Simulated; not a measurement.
# Si2Pr, r2SCAN: a self-consistent calculation at fixed positions

Program: an electronic-structure code (development build), plane waves with its own PAW datasets. The cell is a known structure type with other elements put in, then strained and with its atoms displaced. It was generated, and needn't be a real material.

## Input

Lengths are in Å, energies in eV and positions fractional. Keys for the starting density, mixing and convergence are left out.

```yaml
crystal:
  lattice:
    - [3.95997, 0.044754, 0.007941]
    - [-1.941227, 3.440765, 0.115739]
    - [0.008562, 0.149028, 4.209767]
  atoms:
    - { symbol: Si, position: [0.313259, 0.616688, 0.454283] }
    - { symbol: Si, position: [0.61685, 0.342611, 0.499814] }
    - { symbol: Pr, position: [0.983269, 0.960179, 0.938581] }
kpoints:
  mp_grid: { grid: [5, 5, 4], shift: [0.0, 0.5, 0.5] }
magnetization:
  spin_polarized: false
scf:
  occupations: { method: fermi_dirac }
  lower_state_search: standard
hamiltonian:
  pseudopotentials: { kind: paw }
  xc: r2scan
basis:
  ecutwfc: 500
```

## Result

- Free energy: -8226.6210 eV per cell, -2742.2070 eV per atom (its zero depends on the PAW datasets)
- Energy extrapolated to zero smearing: -8226.4929 eV per cell
- Valence electrons: 21
- k-points at the start of the run: 50
- Spin: not polarised

Electrons near each atom are the smooth valence density's integral over a sphere (radii in Å: Si 1.40, Pr 1.40). The spheres may overlap, only waves up to 11 Å⁻¹ are summed, and the values aren't ionic charges.

| Atom | Electrons |
|---|---|
| Si 1 | 3.87 |
| Si 2 | 3.91 |
| Pr 3 | 10.51 |

Long-wave Fourier components of the smooth valence density, as its integral over the cell times exp(-iG·r), in electrons:

| h k l | d, Å | Re | Im |
|---|---|---|---|
| 0 0 1 | 4.202 | 3.37 | 2.49 |
| 1 0 0 | 3.469 | 4.86 | 0.28 |
| 0 1 0 | 3.456 | 4.41 | 1.40 |
| 1 -1 0 | 3.403 | 5.86 | -1.04 |
| 0 1 1 | 2.766 | 5.25 | 3.28 |
| 1 0 1 | 2.726 | 4.92 | 2.53 |
| 1 -1 -1 | 2.687 | 4.01 | -2.36 |
| 1 0 -1 | 2.627 | 5.22 | -1.15 |
| 1 -1 1 | 2.604 | 4.63 | 1.15 |
| 0 1 -1 | 2.582 | 4.94 | -0.59 |
| 0 0 2 | 2.101 | 2.10 | 1.90 |
| 1 1 0 | 2.011 | 2.32 | 0.86 |
| 2 -1 0 | 1.980 | 2.23 | -0.12 |
| 1 -2 0 | 1.972 | 2.01 | -0.88 |

This state isn't known to be the ground state.
